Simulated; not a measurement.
# BaAg2Hf2, a composed functional: a self-consistent calculation at fixed positions

Program: an electronic-structure code (development build), plane waves with its own PAW datasets. The cell is a known structure type with other elements put in, then strained and with its atoms displaced. It was generated, and needn't be a real material.

## Input

Lengths are in Å, energies in eV and positions fractional. Keys for the starting density, mixing and convergence are left out.

```yaml
crystal:
  lattice:
    - [-0.014581, 4.670589, -0.032563]
    - [4.673276, -0.014581, -0.028662]
    - [2.363164, 2.366422, -5.387693]
  atoms:
    - { symbol: Ba, position: [0.010312, 0.022985, 0.989976] }
    - { symbol: Ag, position: [0.727609, 0.249728, 0.519156] }
    - { symbol: Ag, position: [0.268697, 0.755947, 0.475286] }
    - { symbol: Hf, position: [0.338961, 0.378204, 0.251932] }
    - { symbol: Hf, position: [0.627687, 0.621263, 0.739754] }
kpoints:
  mp_grid: { grid: [4, 4, 4], shift: [0.0, 0.0, 0.0] }
magnetization:
  spin_polarized: false
scf:
  occupations: { method: tetrahedron }
  lower_state_search: "off"
hamiltonian:
  pseudopotentials: { kind: paw }
  xc: { exchange: { rpw86: 0.83, pbe: 0.17 }, correlation: pbe }
basis:
  ecutwfc: 420
```

## Result

- Free energy: -52811.0660 eV per cell, -10562.2132 eV per atom (its zero depends on the PAW datasets)
- Valence electrons: 100
- k-points at the start of the run: 36
- Spin: not polarised

Electrons near each atom are the smooth valence density's integral over a sphere (radii in Å: Ba 1.40, Ag 1.40, Hf 1.40). The spheres may overlap, only waves up to 11 Å⁻¹ are summed, and the values aren't ionic charges.

| Atom | Electrons |
|---|---|
| Ba 1 | 7.46 |
| Ag 2 | 18.40 |
| Ag 3 | 18.38 |
| Hf 4 | 24.12 |
| Hf 5 | 24.13 |

Long-wave Fourier components of the smooth valence density, as its integral over the cell times exp(-iG·r), in electrons:

| h k l | d, Å | Re | Im |
|---|---|---|---|
| 0 0 1 | 5.356 | -27.5 | -0.18 |
| 1 0 1 | 4.303 | -26.3 | -4.19 |
| 0 1 1 | 4.303 | -18.5 | -1.24 |
| 0 1 0 | 4.264 | -24.0 | -0.86 |
| 1 0 0 | 4.259 | -23.9 | -3.09 |
| 1 -1 0 | 3.314 | 13.6 | 3.30 |
| 1 1 1 | 3.293 | 13.5 | 4.01 |
| 1 0 2 | 2.856 | 28.9 | 3.87 |
| 0 1 2 | 2.855 | 22.7 | 1.23 |
| 1 1 2 | 2.829 | 27.6 | 0.58 |
| 0 1 -1 | 2.820 | 23.0 | -1.07 |
| 1 -1 1 | 2.820 | 30.3 | 2.00 |
| 1 0 -1 | 2.817 | 36.0 | 1.68 |
| 1 -1 -1 | 2.817 | 20.2 | -0.13 |

This state isn't known to be the ground state.
